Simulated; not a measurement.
# K3InF6, r2SCAN: a self-consistent calculation at fixed positions

Program: an electronic-structure code (development build), plane waves with its own PAW datasets. The cell is a known structure type with other elements put in, then strained and with its atoms displaced. It was generated, and needn't be a real material.

## Input

Lengths are in Å, energies in eV and positions fractional. Keys for the starting density, mixing and convergence are left out.

```yaml
crystal:
  lattice:
    - [0.074992, 4.330262, 4.342047]
    - [4.298979, 0.181287, 4.235752]
    - [4.408454, 4.333442, 0.071812]
  atoms:
    - { symbol: K, position: [0.225553, 0.251199, 0.23983] }
    - { symbol: K, position: [0.740231, 0.721824, 0.764277] }
    - { symbol: K, position: [0.968678, 0.99172, 0.99947] }
    - { symbol: In, position: [0.479031, 0.461721, 0.553864] }
    - { symbol: F, position: [0.659999, 0.298557, 0.30127] }
    - { symbol: F, position: [0.289587, 0.745639, 0.222976] }
    - { symbol: F, position: [0.272912, 0.724487, 0.691599] }
    - { symbol: F, position: [0.684536, 0.316101, 0.724219] }
    - { symbol: F, position: [0.314577, 0.2401, 0.698517] }
    - { symbol: F, position: [0.716726, 0.685455, 0.337855] }
kpoints:
  mp_grid: { grid: [4, 4, 4], shift: [0.5, 0.5, 0.0] }
magnetization:
  spin_polarized: false
scf:
  occupations: { method: fermi_dirac }
  lower_state_search: "off"
hamiltonian:
  pseudopotentials: { kind: paw }
  xc: r2scan
basis:
  ecutwfc: 500
```

## Result

- Free energy: -15101.9223 eV per cell, -1510.1922 eV per atom (its zero depends on the PAW datasets)
- Energy extrapolated to zero smearing: -15101.9223 eV per cell
- Valence electrons: 82
- k-points at the start of the run: 32
- Spin: not polarised

Electrons near each atom are the smooth valence density's integral over a sphere (radii in Å: K 1.40, In 1.40, F 0.96). The spheres may overlap, only waves up to 11 Å⁻¹ are summed, and the values aren't ionic charges.

| Atom | Electrons |
|---|---|
| K 1 | 7.80 |
| K 2 | 7.81 |
| K 3 | 7.99 |
| In 4 | 14.73 |
| F 5 | 6.85 |
| F 6 | 6.74 |
| F 7 | 6.90 |
| F 8 | 7.04 |
| F 9 | 6.97 |
| F 10 | 6.81 |

Long-wave Fourier components of the smooth valence density, as the integral over the cell of the density times exp(-iG·r), in electrons:

| h k l | d, Å | Re | Im |
|---|---|---|---|
| 1 1 1 | 5.056 | -8.48 | 0.71 |
| 0 0 1 | 4.942 | -11.4 | 3.71 |
| 1 0 0 | 4.940 | -15.2 | -0.80 |
| 0 1 0 | 4.777 | -12.0 | -1.73 |
| 0 1 1 | 4.313 | 17.1 | 0.17 |
| 1 1 0 | 4.250 | 16.4 | 1.31 |
| 1 0 1 | 4.235 | 15.9 | -4.49 |
| 1 1 2 | 3.090 | 12.6 | -4.43 |
| 2 1 1 | 3.065 | 11.8 | 9.98 |
| 1 0 -1 | 3.042 | 15.8 | 3.03 |
| 1 2 1 | 3.013 | 12.4 | 1.00 |
| 1 -1 0 | 2.958 | 14.7 | -8.59 |
| 0 1 -1 | 2.939 | 13.2 | 4.90 |
| 1 2 2 | 2.628 | 8.47 | 3.02 |

This state isn't known to be the ground state.
